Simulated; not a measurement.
# Se6P2Hg2, r2SCAN: a self-consistent calculation at fixed positions

Program: an electronic-structure code (development build), plane waves with its own PAW datasets. The cell is a known structure type with other elements put in, at an estimated volume. It was generated, and needn't be a real material.

## Input

Lengths are in Å, energies in eV and positions fractional. Keys for the starting density, mixing and convergence are left out.

```yaml
crystal:
  lattice:
    - [6.504184, 0.0, 0.0]
    - [-3.173245, 5.689496, 0.0]
    - [-2.004832, -2.036396, 6.840525]
  atoms:
    - { symbol: Se, position: [0.0761, 0.3345, 0.1901] }
    - { symbol: Se, position: [0.9239, 0.6655, 0.8099] }
    - { symbol: Se, position: [0.2883, 0.2543, 0.7368] }
    - { symbol: Se, position: [0.7117, 0.7457, 0.2632] }
    - { symbol: Se, position: [0.5024, 0.1401, 0.2804] }
    - { symbol: Se, position: [0.4976, 0.8599, 0.7196] }
    - { symbol: P, position: [0.4546, 0.4375, 0.3312] }
    - { symbol: P, position: [0.5454, 0.5625, 0.6688] }
    - { symbol: Hg, position: [0.8822, 0.2511, 0.661] }
    - { symbol: Hg, position: [0.1178, 0.7489, 0.339] }
kpoints:
  mp_grid: { grid: [4, 4, 3], shift: [0.0, 0.0, 0.0] }
magnetization:
  spin_polarized: false
scf:
  occupations: { method: tetrahedron }
  lower_state_search: "off"
hamiltonian:
  pseudopotentials: { kind: paw }
  xc: r2scan
basis:
  ecutwfc: 500
```

## Result

- Free energy: -62044.2719 eV per cell, -6204.4272 eV per atom (its zero depends on the PAW datasets)
- Valence electrons: 146
- k-points at the start of the run: 26
- Spin: not polarised

Electrons near each atom are the smooth valence density's integral over a sphere (radii in Å: Se 1.40, P 1.39, Hg 1.40). The spheres may overlap, only waves up to 11 Å⁻¹ are summed, and the values aren't ionic charges.

| Atom | Electrons |
|---|---|
| Se 1 | 15.18 |
| Se 2 | 15.18 |
| Se 3 | 15.19 |
| Se 4 | 15.19 |
| Se 5 | 15.17 |
| Se 6 | 15.17 |
| P 7 | 5.35 |
| P 8 | 5.35 |
| Hg 9 | 18.55 |
| Hg 10 | 18.55 |

Long-wave Fourier components of the smooth valence density, as the integral over the cell of the density times exp(-iG·r), in electrons:

| h k l | d, Å | Re | Im |
|---|---|---|---|
| 0 0 1 | 6.840 | -20.2 | 0.00 |
| 1 -1 0 | 5.584 | -8.31 | 0.00 |
| 0 1 0 | 5.453 | -3.92 | 0.00 |
| 1 0 0 | 5.272 | 8.56 | 0.00 |
| 1 0 -1 | 5.220 | 10.4 | 0.00 |
| 0 1 -1 | 5.019 | -15.7 | 0.00 |
| 1 -1 -1 | 4.559 | 19.2 | 0.00 |
| 1 -1 1 | 4.125 | -0.51 | 0.00 |
| 0 1 1 | 3.772 | 3.86 | 0.00 |
| 1 0 1 | 3.581 | -0.17 | 0.00 |
| 1 0 -2 | 3.531 | -1.21 | 0.00 |
| 0 0 2 | 3.420 | -76.0 | 0.00 |
| 0 1 -2 | 3.361 | 31.5 | 0.00 |
| 1 1 -1 | 3.287 | -32.8 | 0.00 |

This state isn't known to be the ground state.
